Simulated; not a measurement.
# Ge4Zn2, PBE: a self-consistent calculation at fixed positions

Program: an electronic-structure code (development build), plane waves with its own PAW datasets. The cell is a known structure type with other elements put in, then strained and with its atoms displaced. It was generated, and needn't be a real material.

## Input

Lengths are in Å, energies in eV and positions fractional. Keys for the starting density, mixing and convergence are left out.

```yaml
crystal:
  lattice:
    - [0.00514, 3.754398, -0.013245]
    - [3.832019, 0.00514, 0.003851]
    - [1.912098, 1.902065, -6.520207]
  atoms:
    - { symbol: Ge, position: [0.424543, 0.418436, 0.174329] }
    - { symbol: Ge, position: [0.147976, 0.66765, 0.684176] }
    - { symbol: Ge, position: [0.365833, 0.838789, 0.332621] }
    - { symbol: Ge, position: [0.588902, 0.560446, 0.850452] }
    - { symbol: Zn, position: [0.979878, 0.9854, 0.000575] }
    - { symbol: Zn, position: [0.759378, 0.26136, 0.485184] }
kpoints:
  mp_grid: { grid: [5, 5, 3], shift: [0.0, 0.0, 0.5] }
magnetization:
  spin_polarized: false
scf:
  occupations: { method: fermi_dirac }
  lower_state_search: "off"
hamiltonian:
  pseudopotentials: { kind: paw }
  xc: pbe
basis:
  ecutwfc: 420
```

## Result

- Free energy: -23811.7353 eV per cell, -3968.6226 eV per atom (its zero depends on the PAW datasets)
- Energy extrapolated to zero smearing: -23811.6977 eV per cell
- Valence electrons: 80
- k-points at the start of the run: 38
- Spin: not polarised

Electrons near each atom are the smooth valence density's integral over a sphere (radii in Å: Ge 1.40, Zn 1.40). The spheres may overlap, only waves up to 11 Å⁻¹ are summed, and the values aren't ionic charges.

| Atom | Electrons |
|---|---|
| Ge 1 | 13.85 |
| Ge 2 | 13.62 |
| Ge 3 | 13.62 |
| Ge 4 | 13.84 |
| Zn 5 | 11.29 |
| Zn 6 | 11.23 |

Long-wave Fourier components of the smooth valence density, as its integral over the cell times exp(-iG·r), in electrons:

| h k l | d, Å | Re | Im |
|---|---|---|---|
| 0 0 1 | 6.515 | 1.95 | -1.50 |
| 0 1 0 | 3.678 | -10.3 | 8.71 |
| 0 1 1 | 3.674 | -10.3 | -7.71 |
| 1 0 1 | 3.614 | -7.21 | 13.5 |
| 1 0 0 | 3.601 | -9.50 | -5.29 |
| 0 0 2 | 3.258 | -3.55 | 4.25 |
| 0 1 -1 | 2.876 | 7.48 | 9.96 |
| 0 1 2 | 2.871 | 9.23 | -9.38 |
| 1 0 2 | 2.850 | 5.97 | 8.42 |
| 1 0 -1 | 2.831 | 6.19 | -11.1 |
| 1 1 1 | 2.685 | 0.04 | 3.09 |
| 1 -1 0 | 2.678 | 0.06 | -1.38 |
| 1 1 2 | 2.486 | 32.3 | -0.68 |
| 1 -1 1 | 2.483 | 34.7 | -1.59 |

This state isn't known to be the ground state.
